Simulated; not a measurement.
# Sr3Ce, r2SCANh: a self-consistent calculation at fixed positions

Program: an electronic-structure code (development build), plane waves with its own PAW datasets. The cell is a known structure type with other elements put in, then strained and with its atoms displaced. It was generated, and needn't be a real material.

## Input

Lengths are in Å, energies in eV and positions fractional. Keys for the starting density, mixing and convergence are left out.

```yaml
crystal:
  lattice:
    - [4.872199, 0.00687, -0.003012]
    - [0.00687, 4.870021, 0.003875]
    - [-0.003012, 0.003875, 4.878273]
  atoms:
    - { symbol: Sr, position: [0.994193, 0.529185, 0.541693] }
    - { symbol: Sr, position: [0.49856, 0.008947, 0.518993] }
    - { symbol: Sr, position: [0.481047, 0.502857, 0.028351] }
    - { symbol: Ce, position: [0.001824, 0.008449, 0.972882] }
kpoints:
  mp_grid: { grid: [2, 2, 2], shift: [0, 0, 0] }
magnetization:
  spin_polarized: false
scf:
  occupations: { method: fermi_dirac }
hamiltonian:
  pseudopotentials: { kind: paw }
  xc: r2scanh
basis:
  ecutwfc: 500
```

## Result

The hybrid ran on the mesh above. Its free energy and density were then corrected to a 4×4×4 mesh, by adding the change that an r2SCAN run showed between the two meshes.

- Free energy: -17249.4325 eV per cell, -4312.3581 eV per atom (its zero depends on the PAW datasets)
- Valence electrons: 42
- k-points at the start of the run: 8
- Spin: not polarised

Electrons near each atom are the smooth valence density's integral over a sphere (radii in Å: Sr 1.40, Ce 1.40). The spheres may overlap, only waves up to 11 Å⁻¹ are summed, and the values aren't ionic charges.

| Atom | Electrons |
|---|---|
| Sr 1 | 8.28 |
| Sr 2 | 8.27 |
| Sr 3 | 8.26 |
| Ce 4 | 9.49 |

Long-wave Fourier components of the smooth valence density, as its integral over the cell times exp(-iG·r), in electrons:

| h k l | d, Å | Re | Im |
|---|---|---|---|
| 0 0 1 | 4.878 | 1.05 | 2.86 |
| 1 0 0 | 4.872 | 1.02 | -0.74 |
| 0 1 0 | 4.870 | 1.06 | 0.60 |
| 1 0 -1 | 3.449 | 0.51 | -3.38 |
| 0 1 1 | 3.449 | -0.21 | 0.36 |
| 1 1 0 | 3.449 | 0.21 | 1.19 |
| 1 0 1 | 3.445 | 0.23 | 1.77 |
| 0 1 -1 | 3.444 | 0.12 | -1.96 |
| 1 -1 0 | 3.439 | 0.26 | -0.56 |
| 1 1 1 | 2.817 | 16.1 | -2.21 |
| 1 1 -1 | 2.816 | 16.2 | 0.96 |
| 1 -1 -1 | 2.814 | 15.7 | 3.45 |
| 1 -1 1 | 2.808 | 16.4 | 0.29 |
| 0 0 2 | 2.439 | 12.4 | -2.62 |

This state isn't known to be the ground state.
